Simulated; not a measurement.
# Hf2Pt2, a composed functional: a self-consistent calculation at fixed positions

Program: an electronic-structure code (development build), plane waves with its own PAW datasets. The cell is strained, with displaced atoms. It was generated, and needn't be a real material.

## Input

Lengths are in Å, energies in eV and positions fractional. Keys for the starting density, mixing and convergence are left out.

```yaml
crystal:
  lattice:
    - [6.65857, 0.090346, -0.138307]
    - [0.045173, 3.207326, -0.045909]
    - [-0.069154, -0.045909, 3.227726]
  atoms:
    - { symbol: Hf, position: [0.025533, 0.025227, 0.090294] }
    - { symbol: Hf, position: [0.477414, 0.992932, 0.024566] }
    - { symbol: Pt, position: [0.250805, 0.437065, 0.498104] }
    - { symbol: Pt, position: [0.743935, 0.432194, 0.514183] }
kpoints:
  mp_grid: { grid: [2, 4, 4], shift: [0, 0, 0] }
magnetization:
  spin_polarized: false
scf:
  occupations: { method: fermi_dirac }
hamiltonian:
  pseudopotentials: { kind: paw }
  xc: { preset: r2scan0, exx: 0.14 }
basis:
  ecutwfc: 500
```

## Result

The hybrid ran on the mesh above. Its free energy and density were then corrected to a 3×6×6 mesh, by adding the change that an r2SCAN run showed between the two meshes.

- Free energy: -56533.5454 eV per cell, -14133.3864 eV per atom (its zero depends on the PAW datasets)
- Valence electrons: 88
- k-points at the start of the run: 20
- Spin: not polarised

Electrons near each atom are the smooth valence density's integral over a sphere (radii in Å: Hf 1.40, Pt 1.40). The spheres may overlap, only waves up to 11 Å⁻¹ are summed, and the values aren't ionic charges.

| Atom | Electrons |
|---|---|
| Hf 1 | 24.26 |
| Hf 2 | 24.15 |
| Pt 3 | 17.61 |
| Pt 4 | 17.16 |

Long-wave Fourier components of the smooth valence density, as its integral over the cell times exp(-iG·r), in electrons:

| h k l | d, Å | Re | Im |
|---|---|---|---|
| 1 0 0 | 6.652 | -0.76 | -7.08 |
| 2 0 0 | 3.326 | 11.5 | -1.46 |
| 0 0 1 | 3.225 | 10.1 | -11.8 |
| 0 1 0 | 3.205 | 14.7 | -11.4 |
| 1 0 -1 | 2.950 | 0.92 | 1.85 |
| 1 1 0 | 2.918 | 0.13 | -8.20 |
| 1 -1 0 | 2.858 | 0.23 | -1.74 |
| 1 0 1 | 2.856 | -4.90 | -11.0 |
| 2 0 -1 | 2.365 | 43.5 | 10.8 |
| 2 1 0 | 2.340 | 40.8 | 5.03 |
| 0 1 -1 | 2.305 | 41.1 | 15.3 |
| 2 -1 0 | 2.278 | 41.8 | -4.75 |
| 2 0 1 | 2.268 | 38.1 | -9.01 |
| 0 1 1 | 2.243 | 38.1 | -4.96 |

This state isn't known to be the ground state.
